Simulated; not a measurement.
# Cu3AsSe4, r2SCAN: a self-consistent calculation at fixed positions

Program: an electronic-structure code (development build), plane waves with its own PAW datasets. The cell is a known structure type with other elements put in, at an estimated volume. It was generated, and needn't be a real material.

## Input

Lengths are in Å, energies in eV and positions fractional. Keys for the starting density, mixing and convergence are left out.

```yaml
crystal:
  lattice:
    - [0.0, 5.64652357, 0.0]
    - [5.64652357, 0.0, 0.0]
    - [2.82326179, 2.82326179, -5.62567574]
  atoms:
    - { symbol: Cu, position: [0.5, 0.5, 0.0] }
    - { symbol: As, position: [0.0, 0.0, 0.0] }
    - { symbol: Se, position: [0.61081, 0.61081, 0.26258] }
    - { symbol: Se, position: [0.38919, 0.87339, 0.73742] }
    - { symbol: Se, position: [0.12661, 0.12661, 0.26258] }
    - { symbol: Se, position: [0.87339, 0.38919, 0.73742] }
    - { symbol: Cu, position: [0.75, 0.25, 0.5] }
    - { symbol: Cu, position: [0.25, 0.75, 0.5] }
kpoints:
  mp_grid: { grid: [4, 4, 3], shift: [0.0, 0.0, 0.0] }
magnetization:
  spin_polarized: false
scf:
  occupations: { method: fermi_dirac, width: 0.0173 }
  lower_state_search: "off"
hamiltonian:
  pseudopotentials: { kind: paw }
  xc: r2scan
basis:
  ecutwfc: 500
```

## Result

- Free energy: -46672.2439 eV per cell, -5834.0305 eV per atom (its zero depends on the PAW datasets)
- Energy extrapolated to zero smearing: -46672.2418 eV per cell
- Valence electrons: 136
- k-points at the start of the run: 17
- Spin: not polarised

Electrons near each atom are the smooth valence density's integral over a sphere (radii in Å: Cu 1.40, As 1.40, Se 1.40). The spheres may overlap, only waves up to 11 Å⁻¹ are summed, and the values aren't ionic charges.

| Atom | Electrons |
|---|---|
| Cu 1 | 18.51 |
| As 2 | 13.79 |
| Se 3 | 15.07 |
| Se 4 | 15.07 |
| Se 5 | 15.07 |
| Se 6 | 15.07 |
| Cu 7 | 18.57 |
| Cu 8 | 18.57 |

Long-wave Fourier components of the smooth valence density, as its integral over the cell times exp(-iG·r), in electrons:

| h k l | d, Å | Re | Im |
|---|---|---|---|
| 0 0 1 | 5.626 | -8.87 | 0.00 |
| 0 1 0 | 5.047 | -6.35 | 0.00 |
| 0 1 1 | 5.047 | -6.35 | 0.00 |
| 1 0 0 | 5.047 | -6.35 | 0.00 |
| 1 0 1 | 5.047 | -6.35 | 0.00 |
| 1 1 1 | 3.993 | -4.60 | 0.00 |
| 1 -1 0 | 3.993 | -4.59 | 0.00 |
| 1 1 0 | 3.256 | 55.7 | -45.4 |
| 1 1 2 | 3.256 | 55.7 | 45.4 |
| 1 -1 1 | 3.256 | 55.7 | -45.4 |
| 1 -1 -1 | 3.256 | 55.7 | 45.4 |
| 0 1 2 | 3.124 | -3.01 | 0.00 |
| 0 1 -1 | 3.124 | -3.01 | 0.00 |
| 1 0 2 | 3.124 | -3.01 | 0.00 |

This state isn't known to be the ground state.
